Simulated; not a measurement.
# BaO3Ti, r2SCANh: a self-consistent calculation at fixed positions

Program: an electronic-structure code (development build), plane waves with its own PAW datasets. The cell matches entry 4124842 of the Crystallography Open Database, at 1.047 times its volume per atom.

## Input

Lengths are in Å, energies in eV and positions fractional. Keys for the starting density, mixing and convergence are left out.

```yaml
crystal:
  lattice:
    - [4.09598165, 0.0, 0.0]
    - [0.0, 4.09598165, 0.0]
    - [0.0, 0.0, 4.09598165]
  atoms:
    - { symbol: Ba, position: [0.0, 0.0, 0.0] }
    - { symbol: O, position: [0.5, 0.5, 0.0] }
    - { symbol: O, position: [0.0, 0.5, 0.5] }
    - { symbol: O, position: [0.5, 0.0, 0.5] }
    - { symbol: Ti, position: [0.5, 0.5, 0.5], spin: 1.0 }
kpoints:
  mp_grid: { grid: [3, 3, 3], shift: [0, 0, 0] }
magnetization:
  spin_polarized: true
scf:
  occupations: { method: cold, width: 0.0238 }
hamiltonian:
  pseudopotentials: { kind: paw }
  xc: r2scanh
basis:
  ecutwfc: 500
```

## Result

The hybrid ran on the mesh above. Its free energy and density were then corrected to a 5×5×5 mesh, by adding the change that an r2SCAN run showed between the two meshes.

- Free energy: -10182.5561 eV per cell, -2036.5112 eV per atom (its zero depends on the PAW datasets)
- Valence electrons: 40
- k-points at the start of the run: 4
- Spin: collinear, with every site's spin moment under 0.01 μB

Electrons near each atom are the smooth valence density's integral over a sphere (radii in Å: Ba 1.40, O 0.95, Ti 1.40). The spheres may overlap, only waves up to 11 Å⁻¹ are summed, and the values aren't ionic charges.

| Atom | Electrons |
|---|---|
| Ba 1 | 7.38 |
| O 2 | 5.71 |
| O 3 | 5.71 |
| O 4 | 5.71 |
| Ti 5 | 11.25 |

Long-wave Fourier components of the smooth valence density, as its integral over the cell times exp(-iG·r), in electrons:

| h k l | d, Å | Re | Im |
|---|---|---|---|
| 0 0 1 | 4.096 | -8.51 | 0.00 |
| 0 1 0 | 4.096 | -8.51 | 0.00 |
| 1 0 0 | 4.096 | -8.51 | 0.00 |
| 0 1 1 | 2.896 | 5.60 | 0.00 |
| 0 1 -1 | 2.896 | 5.60 | 0.00 |
| 1 0 1 | 2.896 | 5.60 | 0.00 |
| 1 0 -1 | 2.896 | 5.60 | 0.00 |
| 1 1 0 | 2.896 | 5.60 | 0.00 |
| 1 -1 0 | 2.896 | 5.60 | 0.00 |
| 1 1 1 | 2.365 | 7.41 | 0.00 |
| 1 1 -1 | 2.365 | 7.41 | 0.00 |
| 1 -1 1 | 2.365 | 7.41 | 0.00 |
| 1 -1 -1 | 2.365 | 7.41 | 0.00 |
| 0 0 2 | 2.048 | 15.3 | 0.00 |

This state isn't known to be the ground state. A hybrid can settle in a wrong state on a partly filled d or f shell, so these values are doubtful.
